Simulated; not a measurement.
# YbP2Cu2, PBE: a self-consistent calculation at fixed positions

Program: an electronic-structure code (development build), plane waves with its own PAW datasets. The cell is a known structure type with other elements put in, at an estimated volume. It was generated, and needn't be a real material.

## Input

Lengths are in Å, energies in eV and positions fractional. Keys for the starting density, mixing and convergence are left out.

```yaml
crystal:
  lattice:
    - [0.0, 3.917151, 0.0]
    - [3.917151, 0.0, 0.0]
    - [1.958575, 1.958575, -4.764489]
  atoms:
    - { symbol: Yb, position: [0.0, 0.0, 0.0] }
    - { symbol: P, position: [0.375, 0.375, 0.25] }
    - { symbol: P, position: [0.625, 0.625, 0.75] }
    - { symbol: Cu, position: [0.75, 0.25, 0.5] }
    - { symbol: Cu, position: [0.25, 0.75, 0.5] }
kpoints:
  mp_grid: { grid: [5, 5, 4], shift: [0.0, 0.0, 0.0] }
magnetization:
  spin_polarized: false
scf:
  occupations: { method: fermi_dirac }
  lower_state_search: "off"
hamiltonian:
  pseudopotentials: { kind: paw }
  xc: pbe
basis:
  ecutwfc: 420
```

## Result

- Free energy: -28559.5590 eV per cell, -5711.9118 eV per atom (its zero depends on the PAW datasets)
- Energy extrapolated to zero smearing: -28559.5163 eV per cell
- Valence electrons: 72
- k-points at the start of the run: 33
- Spin: not polarised

Electrons near each atom are the smooth valence density's integral over a sphere (radii in Å: Yb 1.40, P 1.39, Cu 1.40). The spheres may overlap, only waves up to 11 Å⁻¹ are summed, and the values aren't ionic charges.

| Atom | Electrons |
|---|---|
| Yb 1 | 22.15 |
| P 2 | 4.92 |
| P 3 | 4.92 |
| Cu 4 | 19.13 |
| Cu 5 | 19.13 |

Long-wave Fourier components of the smooth valence density, as the integral over the cell of the density times exp(-iG·r), in electrons:

| h k l | d, Å | Re | Im |
|---|---|---|---|
| 0 0 1 | 4.764 | -13.6 | 0.00 |
| 0 1 0 | 3.623 | 14.6 | 0.00 |
| 0 1 1 | 3.623 | 14.6 | 0.00 |
| 1 0 0 | 3.623 | 14.6 | 0.00 |
| 1 0 1 | 3.623 | 14.6 | 0.00 |
| 1 1 1 | 2.770 | -9.49 | 0.00 |
| 1 -1 0 | 2.770 | -9.49 | 0.00 |
| 0 1 2 | 2.467 | 15.9 | 0.00 |
| 0 1 -1 | 2.467 | 15.9 | 0.00 |
| 1 0 2 | 2.467 | 15.9 | 0.00 |
| 1 0 -1 | 2.467 | 15.9 | 0.00 |
| 1 1 2 | 2.395 | 39.8 | 0.00 |
| 1 1 0 | 2.395 | 39.8 | 0.00 |
| 1 -1 1 | 2.395 | 39.8 | 0.00 |

This state isn't known to be the ground state.
